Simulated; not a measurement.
# Ru2As4La2, a composed functional +U: a self-consistent calculation at fixed positions

Program: an electronic-structure code (development build), plane waves with its own PAW datasets. The cell is a known structure type with other elements put in, at an estimated volume. It was generated, and needn't be a real material.

## Input

Lengths are in Å, energies in eV and positions fractional. Keys for the starting density, mixing and convergence are left out.

```yaml
crystal:
  lattice:
    - [4.16886055, 0.0, 0.0]
    - [0.0, 4.16886055, 0.0]
    - [0.0, 0.0, 9.80377733]
  atoms:
    - { symbol: Ru, position: [0.75, 0.25, 0.0] }
    - { symbol: Ru, position: [0.25, 0.75, 0.0] }
    - { symbol: As, position: [0.25, 0.25, 0.1694] }
    - { symbol: As, position: [0.75, 0.75, 0.8306] }
    - { symbol: La, position: [0.25, 0.25, 0.75315] }
    - { symbol: La, position: [0.75, 0.75, 0.24685] }
    - { symbol: As, position: [0.75, 0.25, 0.5] }
    - { symbol: As, position: [0.25, 0.75, 0.5] }
kpoints:
  mp_grid: { grid: [4, 4, 2], shift: [0.0, 0.0, 0.5] }
magnetization:
  spin_polarized: false
scf:
  occupations: { method: fermi_dirac, width: 0.04 }
  lower_state_search: "off"
hamiltonian:
  pseudopotentials: { kind: paw }
  xc:
    exchange: { pbe: { weight: 1.0, kappa: 1.087, mu: 0.2463 } }
    correlation: { pbe: { weight: 1.0, beta: 0.041 } }
  hubbard:
    projectors: all-electron-ortho-atomic
    sites: [{ species: Ru, l: d, u_eff: 0.91 }]
basis:
  ecutwfc: 420
```

## Result

- Free energy: -43946.3165 eV per cell, -5493.2896 eV per atom (its zero depends on the PAW datasets)
- Energy extrapolated to zero smearing: -43946.2969 eV per cell
- Valence electrons: 114
- k-points at the start of the run: 6
- Spin: not polarised

Electrons near each atom are the smooth valence density's integral over a sphere (radii in Å: Ru 1.40, As 1.40, La 1.40). The spheres may overlap, only waves up to 11 Å⁻¹ are summed, and the values aren't ionic charges.

| Atom | Electrons |
|---|---|
| Ru 1 | 15.15 |
| Ru 2 | 15.15 |
| As 3 | 14.22 |
| As 4 | 14.22 |
| La 5 | 8.30 |
| La 6 | 8.30 |
| As 7 | 13.88 |
| As 8 | 13.88 |

Eigenvalues of the Hubbard occupation matrices (for one spin):

- Ru 1 4d: 0.66 0.75 0.76 0.76 0.78
- Ru 2 4d: 0.66 0.75 0.76 0.76 0.78

Long-wave Fourier components of the smooth valence density, as its integral over the cell times exp(-iG·r), in electrons:

| h k l | d, Å | Re | Im |
|---|---|---|---|
| 0 0 1 | 9.804 | 16.0 | 0.00 |
| 0 0 2 | 4.902 | 23.8 | 0.00 |
| 0 1 1 | 3.836 | -8.79 | 0.00 |
| 0 1 -1 | 3.836 | 8.79 | 0.00 |
| 1 0 1 | 3.836 | -8.79 | 0.00 |
| 1 0 -1 | 3.836 | 8.79 | 0.00 |
| 0 0 3 | 3.268 | -22.0 | 0.00 |
| 0 1 2 | 3.176 | -17.3 | 0.00 |
| 0 1 -2 | 3.176 | 17.3 | 0.00 |
| 1 0 2 | 3.176 | -17.3 | 0.00 |
| 1 0 -2 | 3.176 | 17.3 | 0.00 |
| 1 1 0 | 2.948 | 11.3 | 0.00 |
| 1 -1 0 | 2.948 | -11.3 | 0.00 |
| 1 1 1 | 2.823 | -10.5 | 0.00 |

This state isn't known to be the ground state.
